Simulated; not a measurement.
# BaTe, r2SCAN with spin-orbit coupling: a self-consistent calculation at fixed positions

Program: an electronic-structure code (development build), plane waves with its own PAW datasets. The cell is a known structure type with other elements put in, at an estimated volume. It was generated, and needn't be a real material.

## Input

Lengths are in Å, energies in eV and positions fractional. Keys for the starting density, mixing and convergence are left out.

```yaml
crystal:
  lattice:
    - [0.0, 3.371628, 3.371628]
    - [3.371628, 0.0, 3.371628]
    - [3.371628, 3.371628, 0.0]
  atoms:
    - { symbol: Ba, position: [0.0, 0.0, 0.0] }
    - { symbol: Te, position: [0.25, 0.25, 0.25] }
kpoints:
  mp_grid: { grid: [5, 5, 5], shift: [0.0, 0.0, 0.0] }
magnetization:
  noncollinear: true
  spin_orbit: true
scf:
  occupations: { method: gaussian, width: 0.0737 }
hamiltonian:
  pseudopotentials: { kind: paw_fr }
  xc: r2scan
basis:
  ecutwfc: 500
```

## Result

- Free energy: -12936.0880 eV per cell, -6468.0440 eV per atom (its zero depends on the PAW datasets)
- Energy extrapolated to zero smearing: -12936.0880 eV per cell
- Valence electrons: 26
- k-points at the start of the run: 10
- Spin: spinor wavefunctions, with every site's spin moment under 0.01 μB

Electrons near each atom are the smooth valence density's integral over a sphere (radii in Å: Ba 1.40, Te 1.40). The spheres may overlap, only waves up to 11 Å⁻¹ are summed, and the values aren't ionic charges.

| Atom | Electrons |
|---|---|
| Ba 1 | 7.59 |
| Te 2 | 14.50 |

Long-wave Fourier components of the smooth valence density, as its integral over the cell times exp(-iG·r), in electrons:

| h k l | d, Å | Re | Im |
|---|---|---|---|
| 0 0 1 | 3.893 | 5.04 | -11.6 |
| 0 1 0 | 3.893 | 5.04 | -11.6 |
| 1 0 0 | 3.893 | 5.04 | -11.6 |
| 1 1 1 | 3.893 | 5.04 | 11.6 |
| 0 1 1 | 3.372 | -6.19 | 0.00 |
| 1 0 1 | 3.372 | -6.19 | 0.00 |
| 1 1 0 | 3.372 | -6.19 | 0.00 |
| 0 1 -1 | 2.384 | 9.41 | 0.00 |
| 1 0 -1 | 2.384 | 9.41 | 0.00 |
| 1 1 2 | 2.384 | 9.41 | 0.00 |
| 1 2 1 | 2.384 | 9.41 | 0.00 |
| 1 -1 0 | 2.384 | 9.41 | 0.00 |
| 2 1 1 | 2.384 | 9.41 | 0.00 |
| 0 1 2 | 2.033 | 1.04 | 6.05 |

This state isn't known to be the ground state.
